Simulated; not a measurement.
# Cu2Bi4O8Pd, PBE: a self-consistent calculation at fixed positions

Program: an electronic-structure code (development build), plane waves with its own PAW datasets. The cell is a crystal's, with a point defect. It was generated, and needn't be a real material.

## Input

Lengths are in Å, energies in eV and positions fractional. Keys for the starting density, mixing and convergence are left out.

```yaml
crystal:
  lattice:
    - [0.002655, 0.00959, 6.045137]
    - [4.516148, -4.475234, 3.017508]
    - [4.491128, 4.452869, -3.013633]
  atoms:
    - { symbol: Cu, position: [0.179454, 0.0047, 0.002007] }
    - { symbol: Cu, position: [0.676876, 0.013774, 0.994818] }
    - { symbol: Bi, position: [0.374135, 0.840377, 0.53088] }
    - { symbol: Bi, position: [0.177302, 0.498936, 0.855959] }
    - { symbol: Bi, position: [0.640595, 0.169844, 0.482717] }
    - { symbol: Bi, position: [0.801856, 0.476118, 0.143599] }
    - { symbol: O, position: [0.820586, 0.919788, 0.281971] }
    - { symbol: O, position: [0.752208, 0.708286, 0.868506] }
    - { symbol: O, position: [0.448581, 0.084488, 0.744487] }
    - { symbol: O, position: [0.548201, 0.333545, 0.098611] }
    - { symbol: O, position: [0.248078, 0.103898, 0.295386] }
    - { symbol: O, position: [0.389679, 0.72253, 0.137614] }
    - { symbol: O, position: [0.034938, 0.902975, 0.712851] }
    - { symbol: O, position: [0.964077, 0.316317, 0.889075] }
    - { symbol: Pd, position: [0.200751, 0.563713, 0.498945] }
kpoints:
  mp_grid: { grid: [4, 3, 3], shift: [0.0, 0.0, 0.5] }
magnetization:
  spin_polarized: false
scf:
  occupations: { method: fermi_dirac }
  lower_state_search: "off"
hamiltonian:
  pseudopotentials: { kind: paw }
  xc: pbe
basis:
  ecutwfc: 420
```

## Result

- Free energy: -74337.8763 eV per cell, -4955.8584 eV per atom (its zero depends on the PAW datasets)
- Energy extrapolated to zero smearing: -74337.7974 eV per cell
- Valence electrons: 164
- k-points at the start of the run: 19
- Spin: not polarised

Electrons near each atom are the smooth valence density's integral over a sphere (radii in Å: Cu 1.40, Bi 1.40, O 0.95, Pd 1.40). The spheres may overlap, only waves up to 11 Å⁻¹ are summed, and the values aren't ionic charges.

| Atom | Electrons |
|---|---|
| Cu 1 | 18.77 |
| Cu 2 | 19.34 |
| Bi 3 | 12.73 |
| Bi 4 | 12.72 |
| Bi 5 | 12.58 |
| Bi 6 | 12.74 |
| O 7 | 5.54 |
| O 8 | 5.52 |
| O 9 | 5.71 |
| O 10 | 5.69 |
| O 11 | 5.55 |
| O 12 | 5.53 |
| O 13 | 5.50 |
| O 14 | 5.56 |
| Pd 15 | 17.32 |

Long-wave Fourier components of the smooth valence density, as its integral over the cell times exp(-iG·r), in electrons:

| h k l | d, Å | Re | Im |
|---|---|---|---|
| 0 1 0 | 6.360 | 19.7 | 2.66 |
| 0 0 1 | 6.329 | 22.1 | 1.72 |
| 1 1 0 | 5.021 | -0.36 | 11.7 |
| 1 0 -1 | 5.017 | -3.03 | 11.3 |
| 1 0 0 | 5.015 | -3.58 | -12.1 |
| 1 1 -1 | 5.000 | 2.02 | -10.3 |
| 0 1 1 | 4.504 | 9.90 | -8.10 |
| 0 1 -1 | 4.469 | 17.9 | -9.80 |
| 1 -1 -1 | 3.354 | 25.4 | -3.21 |
| 1 2 0 | 3.352 | 10.2 | -3.55 |
| 1 1 1 | 3.347 | -17.0 | -25.0 |
| 1 -1 0 | 3.346 | -26.6 | 3.39 |
| 1 0 -2 | 3.341 | -14.2 | -21.5 |
| 1 2 -1 | 3.338 | -14.6 | 4.74 |

This state isn't known to be the ground state.
